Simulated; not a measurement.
# PdHf2, PBE: a self-consistent calculation at fixed positions

Program: an electronic-structure code (development build), plane waves with its own PAW datasets. The cell is strained, with displaced atoms. It was generated, and needn't be a real material.

## Input

Lengths are in Å, energies in eV and positions fractional. Keys for the starting density, mixing and convergence are left out.

```yaml
crystal:
  lattice:
    - [0.028873, 3.199232, -0.007787]
    - [3.237896, 0.028873, 0.025813]
    - [1.589472, 1.6273, -5.397457]
  atoms:
    - { symbol: Pd, position: [0.981594, 0.025166, 0.992206] }
    - { symbol: Hf, position: [0.305756, 0.344404, 0.273543] }
    - { symbol: Hf, position: [0.6924, 0.645104, 0.687371] }
kpoints:
  mp_grid: { grid: [6, 6, 4], shift: [0.5, 0.5, 0.0] }
magnetization:
  spin_polarized: false
scf:
  occupations: { method: fermi_dirac }
  lower_state_search: "off"
hamiltonian:
  pseudopotentials: { kind: paw }
  xc: pbe
basis:
  ecutwfc: 420
```

## Result

- Free energy: -38416.4985 eV per cell, -12805.4995 eV per atom (its zero depends on the PAW datasets)
- Energy extrapolated to zero smearing: -38416.4583 eV per cell
- Valence electrons: 70
- k-points at the start of the run: 72
- Spin: not polarised

Electrons near each atom are the smooth valence density's integral over a sphere (radii in Å: Pd 1.40, Hf 1.40). The spheres may overlap, only waves up to 11 Å⁻¹ are summed, and the values aren't ionic charges.

| Atom | Electrons |
|---|---|
| Pd 1 | 17.65 |
| Hf 2 | 24.12 |
| Hf 3 | 24.06 |

Long-wave Fourier components of the smooth valence density, as its integral over the cell times exp(-iG·r), in electrons:

| h k l | d, Å | Re | Im |
|---|---|---|---|
| 0 0 1 | 5.406 | 3.52 | -0.73 |
| 0 1 0 | 3.115 | -9.00 | -2.60 |
| 0 1 1 | 3.087 | -9.98 | -4.74 |
| 1 0 1 | 3.072 | -16.6 | -1.71 |
| 1 0 0 | 3.063 | -0.50 | 1.29 |
| 0 0 2 | 2.703 | -16.2 | -5.68 |
| 0 1 -1 | 2.428 | 36.8 | -4.44 |
| 1 0 2 | 2.398 | 31.2 | 7.66 |
| 0 1 2 | 2.389 | 35.0 | 6.78 |
| 1 0 -1 | 2.386 | 38.0 | -2.76 |
| 1 1 1 | 2.296 | 35.1 | 4.34 |
| 1 -1 0 | 2.255 | 34.9 | 1.63 |
| 1 1 0 | 2.119 | -6.32 | -0.90 |
| 1 1 2 | 2.107 | 9.12 | 0.79 |

This state isn't known to be the ground state.
